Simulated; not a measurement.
# O2TiLi, a composed functional: a self-consistent calculation at fixed positions

Program: an electronic-structure code (development build), plane waves with its own PAW datasets. The cell is a known structure type with other elements put in, at an estimated volume. It was generated, and needn't be a real material.

## Input

Lengths are in Å, energies in eV and positions fractional. Keys for the starting density, mixing and convergence are left out.

```yaml
crystal:
  lattice:
    - [2.816461, 0.0, 0.0]
    - [-1.40823, 2.439127, 0.0]
    - [-1.40823, 0.813042, 4.664917]
  atoms:
    - { symbol: O, position: [0.2417, 0.7583, 0.7251], spin: 0.0 }
    - { symbol: O, position: [0.7583, 0.2417, 0.2749], spin: 0.0 }
    - { symbol: Ti, position: [0.5, 0.5, 0.5], spin: 1.0 }
    - { symbol: Li, position: [0.0, 0.0, 0.0], spin: 0.0 }
kpoints:
  mp_grid: { grid: [7, 7, 4], shift: [0, 0, 0] }
magnetization:
  spin_polarized: true
scf:
  occupations: { method: fermi_dirac }
hamiltonian:
  pseudopotentials: { kind: paw }
  xc:
    exchange: pbe
    correlation: pbe
    exx: { coeff: 0.255, omega: 0.293 }
basis:
  ecutwfc: 420
```

## Result

- Free energy: -3843.3202 eV per cell, -960.8300 eV per atom (its zero depends on the PAW datasets)
- Energy extrapolated to zero smearing: -3843.3169 eV per cell
- Valence electrons: 27
- k-points at the start of the run: 60
- Spin: collinear
- Total spin moment of the cell: about -1.0 μB

Electrons near each atom are the smooth valence density's integral over a sphere (radii in Å: O 0.95, Ti 1.40, Li 1.40). The spheres may overlap, only waves up to 11 Å⁻¹ are summed, and the values aren't ionic charges. The spin moments are the program's own, from other spheres that don't overlap.

| Atom | Electrons | Spin moment, μB |
|---|---|---|
| O 1 | 5.93 | -0.04 |
| O 2 | 5.93 | -0.04 |
| Ti 3 | 12.58 | -0.59 |
| Li 4 | 3.69 | 0.00 |

Long-wave Fourier components of the smooth valence density, as its integral over the cell times exp(-iG·r), in electrons:

| h k l | d, Å | Re | Im |
|---|---|---|---|
| 0 0 1 | 4.665 | -8.76 | 0.00 |
| 0 1 0 | 2.403 | -3.92 | 0.00 |
| 1 0 0 | 2.403 | -3.92 | 0.00 |
| 1 -1 -1 | 2.403 | -3.86 | 0.00 |
| 0 0 2 | 2.333 | 0.42 | 0.00 |
| 0 1 1 | 2.303 | 0.10 | 0.00 |
| 1 0 -1 | 2.303 | 0.10 | 0.00 |
| 0 1 -1 | 2.001 | 12.4 | 0.00 |
| 1 -1 -2 | 2.001 | 12.4 | 0.00 |
| 1 0 1 | 2.001 | 12.4 | 0.00 |
| 0 1 2 | 1.839 | -1.54 | 0.00 |
| 1 0 -2 | 1.839 | -1.54 | 0.00 |
| 1 -1 1 | 1.839 | -1.37 | 0.00 |
| 0 0 3 | 1.555 | -0.14 | 0.00 |

This state isn't known to be the ground state.
